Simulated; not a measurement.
# Ge2Co2Ca2, r2SCAN: a self-consistent calculation at fixed positions

Program: an electronic-structure code (development build), plane waves with its own PAW datasets. The cell is a known structure type with other elements put in, then strained and with its atoms displaced. It was generated, and needn't be a real material.

## Input

Lengths are in Å, energies in eV and positions fractional. Keys for the starting density, mixing and convergence are left out.

```yaml
crystal:
  lattice:
    - [4.492619, -0.031883, -0.006282]
    - [-2.273921, 3.888474, 0.009884]
    - [-0.007898, 0.00979, 5.611577]
  atoms:
    - { symbol: Ge, position: [0.340949, 0.683749, 0.755519] }
    - { symbol: Ge, position: [0.665245, 0.326612, 0.247988] }
    - { symbol: Co, position: [0.337733, 0.673318, 0.246732] }
    - { symbol: Co, position: [0.681616, 0.344094, 0.746536] }
    - { symbol: Ca, position: [0.005762, 0.999162, 0.005184] }
    - { symbol: Ca, position: [0.005693, 0.00749, 0.497028] }
kpoints:
  mp_grid: { grid: [5, 5, 3], shift: [0.5, 0.0, 0.0] }
magnetization:
  spin_polarized: false
scf:
  occupations: { method: methfessel_paxton, width: 0.1987 }
  lower_state_search: "off"
hamiltonian:
  pseudopotentials: { kind: paw }
  xc: r2scan
basis:
  ecutwfc: 500
```

## Result

- Free energy: -22511.8616 eV per cell, -3751.9769 eV per atom (its zero depends on the PAW datasets)
- Energy extrapolated to zero smearing: -22511.8623 eV per cell
- Valence electrons: 82
- k-points at the start of the run: 38
- Spin: not polarised

Electrons near each atom are the smooth valence density's integral over a sphere (radii in Å: Ge 1.40, Co 1.39, Ca 1.40). The spheres may overlap, only waves up to 11 Å⁻¹ are summed, and the values aren't ionic charges.

| Atom | Electrons |
|---|---|
| Ge 1 | 13.09 |
| Ge 2 | 13.11 |
| Co 3 | 16.61 |
| Co 4 | 16.59 |
| Ca 5 | 8.74 |
| Ca 6 | 8.74 |

Long-wave Fourier components of the smooth valence density, as its integral over the cell times exp(-iG·r), in electrons:

| h k l | d, Å | Re | Im |
|---|---|---|---|
| 0 0 1 | 5.612 | 0.57 | -0.43 |
| 1 -1 0 | 3.910 | -12.9 | -0.28 |
| 0 1 0 | 3.872 | -10.3 | 0.82 |
| 1 0 0 | 3.862 | -11.2 | 0.54 |
| 1 -1 -1 | 3.214 | -5.66 | 1.01 |
| 1 -1 1 | 3.202 | 5.15 | -0.31 |
| 0 1 1 | 3.192 | 4.13 | 0.06 |
| 1 0 -1 | 3.182 | 5.62 | -1.45 |
| 0 1 -1 | 3.182 | -4.44 | 1.94 |
| 1 0 1 | 3.180 | -6.17 | 0.09 |
| 0 0 2 | 2.806 | -32.4 | -0.79 |
| 1 -1 -2 | 2.284 | 29.0 | -0.22 |
| 0 1 2 | 2.276 | 25.7 | -0.78 |
| 1 -1 2 | 2.275 | 27.6 | 0.09 |

This state isn't known to be the ground state.
